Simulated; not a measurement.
# I2O2Br2, a composed functional: a self-consistent calculation at fixed positions

Program: an electronic-structure code (development build), plane waves with its own PAW datasets. The cell is strained, with displaced atoms. It was generated, and needn't be a real material.

## Input

Lengths are in Å, energies in eV and positions fractional. Keys for the starting density, mixing and convergence are left out.

```yaml
crystal:
  lattice:
    - [4.111515, 0.04001, -0.02558]
    - [0.035682, 3.553517, 0.051434]
    - [-0.054641, 0.123195, 8.673076]
  atoms:
    - { symbol: I, position: [0.028926, 0.481868, 0.098071] }
    - { symbol: I, position: [0.51041, 0.009745, 0.89558] }
    - { symbol: O, position: [0.023203, 0.003194, 0.984967] }
    - { symbol: O, position: [0.489331, 0.545624, 0.035819] }
    - { symbol: Br, position: [0.003455, 0.058671, 0.347719] }
    - { symbol: Br, position: [0.473682, 0.500422, 0.67868] }
kpoints:
  mp_grid: { grid: [5, 5, 2], shift: [0.5, 0.0, 0.5] }
magnetization:
  spin_polarized: false
scf:
  occupations: { method: cold, width: 0.0103 }
  lower_state_search: "off"
hamiltonian:
  pseudopotentials: { kind: paw }
  xc: { exchange: b88, correlation: lyp }
basis:
  ecutwfc: 420
```

## Result

- Free energy: -21776.1443 eV per cell, -3629.3574 eV per atom (its zero depends on the PAW datasets)
- Energy extrapolated to zero smearing: -21776.1443 eV per cell
- Valence electrons: 60
- k-points at the start of the run: 25
- Spin: not polarised

Electrons near each atom are the smooth valence density's integral over a sphere (radii in Å: I 1.40, O 0.95, Br 1.40). The spheres may overlap, only waves up to 11 Å⁻¹ are summed, and the values aren't ionic charges.

| Atom | Electrons |
|---|---|
| I 1 | 15.50 |
| I 2 | 15.39 |
| O 3 | 5.85 |
| O 4 | 5.82 |
| Br 5 | 6.10 |
| Br 6 | 6.17 |

Long-wave Fourier components of the smooth valence density, as its integral over the cell times exp(-iG·r), in electrons:

| h k l | d, Å | Re | Im |
|---|---|---|---|
| 0 0 1 | 8.670 | 30.1 | 0.24 |
| 0 0 2 | 4.335 | 12.7 | -0.09 |
| 1 0 0 | 4.111 | -0.12 | -3.28 |
| 1 0 -1 | 3.733 | 0.76 | 17.1 |
| 1 0 1 | 3.696 | -1.59 | -20.5 |
| 0 1 0 | 3.552 | 0.03 | -2.04 |
| 0 1 1 | 3.321 | -1.26 | 9.02 |
| 0 1 -1 | 3.254 | 0.69 | -8.22 |
| 1 0 -2 | 3.002 | 4.46 | 10.4 |
| 1 0 2 | 2.964 | -0.79 | -12.2 |
| 0 0 3 | 2.890 | 6.33 | -3.12 |
| 0 1 2 | 2.787 | 1.52 | 25.3 |
| 1 1 0 | 2.715 | -5.78 | -0.29 |
| 0 1 -2 | 2.709 | -0.40 | -23.1 |

This state isn't known to be the ground state.
